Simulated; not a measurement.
# Tl2Br2S2, B3LYP: a self-consistent calculation at fixed positions

Program: an electronic-structure code (development build), plane waves with its own PAW datasets. The cell is a known structure type with other elements put in, at an estimated volume. It was generated, and needn't be a real material.

## Input

Lengths are in Å, energies in eV and positions fractional. Keys for the starting density, mixing and convergence are left out.

```yaml
crystal:
  lattice:
    - [6.35036, 0.0, 0.0]
    - [0.0, 4.352494, 0.0]
    - [-0.20631, 0.0, 8.88607]
  atoms:
    - { symbol: Tl, position: [0.049, 0.25, 0.202] }
    - { symbol: Tl, position: [0.951, 0.75, 0.798] }
    - { symbol: Br, position: [0.737, 0.25, 0.027] }
    - { symbol: Br, position: [0.263, 0.75, 0.973] }
    - { symbol: S, position: [0.351, 0.25, 0.364] }
    - { symbol: S, position: [0.649, 0.75, 0.636] }
kpoints:
  mp_grid: { grid: [2, 3, 1], shift: [0, 0, 0] }
magnetization:
  spin_polarized: false
scf:
  occupations: { method: fermi_dirac }
hamiltonian:
  pseudopotentials: { kind: paw }
  xc: b3lyp
basis:
  ecutwfc: 420
```

## Result

The hybrid ran on the mesh above. Its free energy and density were then corrected to a 3×4×2 mesh, by adding the change that a BLYP run showed between the two meshes.

- Free energy: -30319.4362 eV per cell, -5053.2394 eV per atom (its zero depends on the PAW datasets)
- Valence electrons: 52
- k-points at the start of the run: 4
- Spin: not polarised

Electrons near each atom are the smooth valence density's integral over a sphere (radii in Å: Tl 1.40, Br 1.40, S 1.32). The spheres may overlap, only waves up to 11 Å⁻¹ are summed, and the values aren't ionic charges.

| Atom | Electrons |
|---|---|
| Tl 1 | 11.28 |
| Tl 2 | 11.28 |
| Br 3 | 6.08 |
| Br 4 | 6.08 |
| S 5 | 5.08 |
| S 6 | 5.08 |

Long-wave Fourier components of the smooth valence density, as its integral over the cell times exp(-iG·r), in electrons:

| h k l | d, Å | Re | Im |
|---|---|---|---|
| 0 0 1 | 8.886 | 12.1 | 0.00 |
| 1 0 0 | 6.349 | 13.6 | 0.00 |
| 1 0 -1 | 5.223 | 18.4 | 0.00 |
| 1 0 1 | 5.110 | -1.49 | 0.00 |
| 0 0 2 | 4.443 | -7.71 | 0.00 |
| 0 1 1 | 3.909 | -23.4 | 0.00 |
| 0 1 -1 | 3.909 | 23.4 | 0.00 |
| 1 0 -2 | 3.680 | -18.0 | 0.00 |
| 1 0 2 | 3.601 | -6.79 | 0.00 |
| 1 1 0 | 3.590 | -2.88 | 0.00 |
| 1 -1 0 | 3.590 | 2.88 | 0.00 |
| 1 1 -1 | 3.344 | 19.7 | 0.00 |
| 1 -1 -1 | 3.344 | -19.7 | 0.00 |
| 1 1 1 | 3.313 | -2.54 | 0.00 |

This state isn't known to be the ground state.
